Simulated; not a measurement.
# Cd2Rb, a composed functional: a self-consistent calculation at fixed positions

Program: an electronic-structure code (development build), plane waves with its own PAW datasets. The cell is a known structure type with other elements put in, at an estimated volume. It was generated, and needn't be a real material.

## Input

Lengths are in Å, energies in eV and positions fractional. Keys for the starting density, mixing and convergence are left out.

```yaml
crystal:
  lattice:
    - [5.136398, 0.0, 0.0]
    - [-2.568199, 4.448255, 0.0]
    - [0.0, 0.0, 3.779809]
  atoms:
    - { symbol: Cd, position: [0.3333, 0.6667, 0.45] }
    - { symbol: Cd, position: [0.6667, 0.3333, 0.55] }
    - { symbol: Rb, position: [0.0, 0.0, 0.0] }
kpoints:
  mp_grid: { grid: [4, 4, 5], shift: [0.0, 0.0, 0.0] }
magnetization:
  spin_polarized: false
scf:
  occupations: { method: fermi_dirac }
  lower_state_search: "off"
hamiltonian:
  pseudopotentials: { kind: paw }
  xc: { exchange: { slater: 0.66, rpbe: 0.34 }, correlation: pbe }
basis:
  ecutwfc: 420
```

## Result

- Free energy: -19439.9380 eV per cell, -6479.9793 eV per atom (its zero depends on the PAW datasets)
- Energy extrapolated to zero smearing: -19439.9173 eV per cell
- Valence electrons: 49
- k-points at the start of the run: 27
- Spin: not polarised

Electrons near each atom are the smooth valence density's integral over a sphere (radii in Å: Cd 1.40, Rb 1.40). The spheres may overlap, only waves up to 11 Å⁻¹ are summed, and the values aren't ionic charges.

| Atom | Electrons |
|---|---|
| Cd 1 | 18.70 |
| Cd 2 | 18.70 |
| Rb 3 | 7.50 |

Long-wave Fourier components of the smooth valence density, as its integral over the cell times exp(-iG·r), in electrons:

| h k l | d, Å | Re | Im |
|---|---|---|---|
| 1 0 0 | 4.448 | -10.4 | 0.00 |
| 0 1 0 | 4.448 | -10.4 | 0.00 |
| 1 -1 0 | 4.448 | -10.4 | 0.00 |
| 0 0 1 | 3.780 | -23.8 | 0.00 |
| 0 1 1 | 2.880 | 23.3 | 0.00 |
| 0 1 -1 | 2.880 | 9.36 | 0.00 |
| 1 0 1 | 2.880 | 9.36 | 0.00 |
| 1 0 -1 | 2.880 | 23.3 | 0.00 |
| 1 -1 1 | 2.880 | 23.3 | 0.00 |
| 1 -1 -1 | 2.880 | 9.38 | 0.00 |
| 1 1 0 | 2.568 | 27.1 | 0.00 |
| 2 -1 0 | 2.568 | 27.1 | 0.00 |
| 1 -2 0 | 2.568 | 27.1 | 0.00 |
| 2 0 0 | 2.224 | -7.91 | 0.00 |

This state isn't known to be the ground state.
